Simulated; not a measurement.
# O8Na6Sb2, a composed functional: a self-consistent calculation at fixed positions

Program: an electronic-structure code (development build), plane waves with its own PAW datasets. The cell is a known structure type with other elements put in, at an estimated volume, with no exact symmetry. It was generated, and needn't be a real material.

## Input

Lengths are in Å, energies in eV and positions fractional. Keys for the starting density, mixing and convergence are left out.

```yaml
crystal:
  lattice:
    - [5.61871174, -0.12871903, 0.01562238]
    - [-0.14648927, 6.52051683, 0.02272435]
    - [-1.73112659, 0.05758278, 5.06678886]
  atoms:
    - { symbol: O, position: [0.225786, 0.313878, 0.452197] }
    - { symbol: O, position: [0.758911, 0.352739, 0.999287] }
    - { symbol: O, position: [0.781055, 0.673499, 0.541171] }
    - { symbol: O, position: [0.221897, 0.644127, 0.980945] }
    - { symbol: Na, position: [0.489347, 0.401958, 0.265307] }
    - { symbol: Na, position: [0.491081, 0.575171, 0.744143] }
    - { symbol: Sb, position: [0.94586, 0.120685, 0.213553] }
    - { symbol: Sb, position: [0.039079, 0.867754, 0.742991] }
    - { symbol: O, position: [0.227112, 0.111222, 0.011184] }
    - { symbol: O, position: [0.783069, 0.115773, 0.542369] }
    - { symbol: O, position: [0.782284, 0.886029, 0.964763] }
    - { symbol: O, position: [0.191765, 0.900902, 0.491078] }
    - { symbol: Na, position: [0.511699, 0.885268, 0.24719] }
    - { symbol: Na, position: [0.513336, 0.150117, 0.787344] }
    - { symbol: Na, position: [0.016199, 0.621336, 0.257665] }
    - { symbol: Na, position: [0.007376, 0.388306, 0.733623] }
kpoints:
  mp_grid: { grid: [4, 3, 4], shift: [0.0, 0.0, 0.0] }
magnetization:
  spin_polarized: false
scf:
  occupations: { method: tetrahedron }
  lower_state_search: "off"
hamiltonian:
  pseudopotentials: { kind: paw }
  xc:
    exchange: { pbe: { weight: 1.0, kappa: 1.081, mu: 0.1772 } }
    correlation: pbe
basis:
  ecutwfc: 420
```

## Result

- Free energy: -26313.8995 eV per cell, -1644.6187 eV per atom (its zero depends on the PAW datasets)
- Valence electrons: 132
- k-points at the start of the run: 26
- Spin: not polarised

Electrons near each atom are the smooth valence density's integral over a sphere (radii in Å: O 0.95, Na 1.40, Sb 1.40). The spheres may overlap, only waves up to 11 Å⁻¹ are summed, and the values aren't ionic charges.

| Atom | Electrons |
|---|---|
| O 1 | 5.68 |
| O 2 | 5.71 |
| O 3 | 5.73 |
| O 4 | 5.70 |
| Na 5 | 8.53 |
| Na 6 | 8.48 |
| Sb 7 | 13.42 |
| Sb 8 | 13.94 |
| O 9 | 5.65 |
| O 10 | 5.62 |
| O 11 | 5.68 |
| O 12 | 5.80 |
| Na 13 | 8.59 |
| Na 14 | 8.91 |
| Na 15 | 8.67 |
| Na 16 | 8.73 |

Long-wave Fourier components of the smooth valence density, as the integral over the cell of the density times exp(-iG·r), in electrons:

| h k l | d, Å | Re | Im |
|---|---|---|---|
| 0 1 0 | 6.515 | 8.40 | -1.93 |
| 1 0 0 | 5.319 | 15.6 | 0.40 |
| 0 0 1 | 5.072 | 2.27 | 2.52 |
| 1 0 -1 | 4.451 | -2.06 | -0.23 |
| 1 -1 0 | 4.205 | 5.02 | -1.69 |
| 1 1 0 | 4.040 | 11.0 | 6.90 |
| 0 1 1 | 4.016 | -2.97 | -3.97 |
| 0 1 -1 | 3.988 | 6.71 | -0.83 |
| 1 -1 -1 | 3.746 | -16.3 | 1.01 |
| 1 1 -1 | 3.608 | 8.76 | -2.05 |
| 0 2 0 | 3.258 | 1.08 | 0.34 |
| 1 0 1 | 3.195 | -1.94 | 1.99 |
| 1 -1 1 | 2.891 | 3.08 | 1.69 |
| 1 1 1 | 2.846 | 0.62 | 3.02 |

This state isn't known to be the ground state.
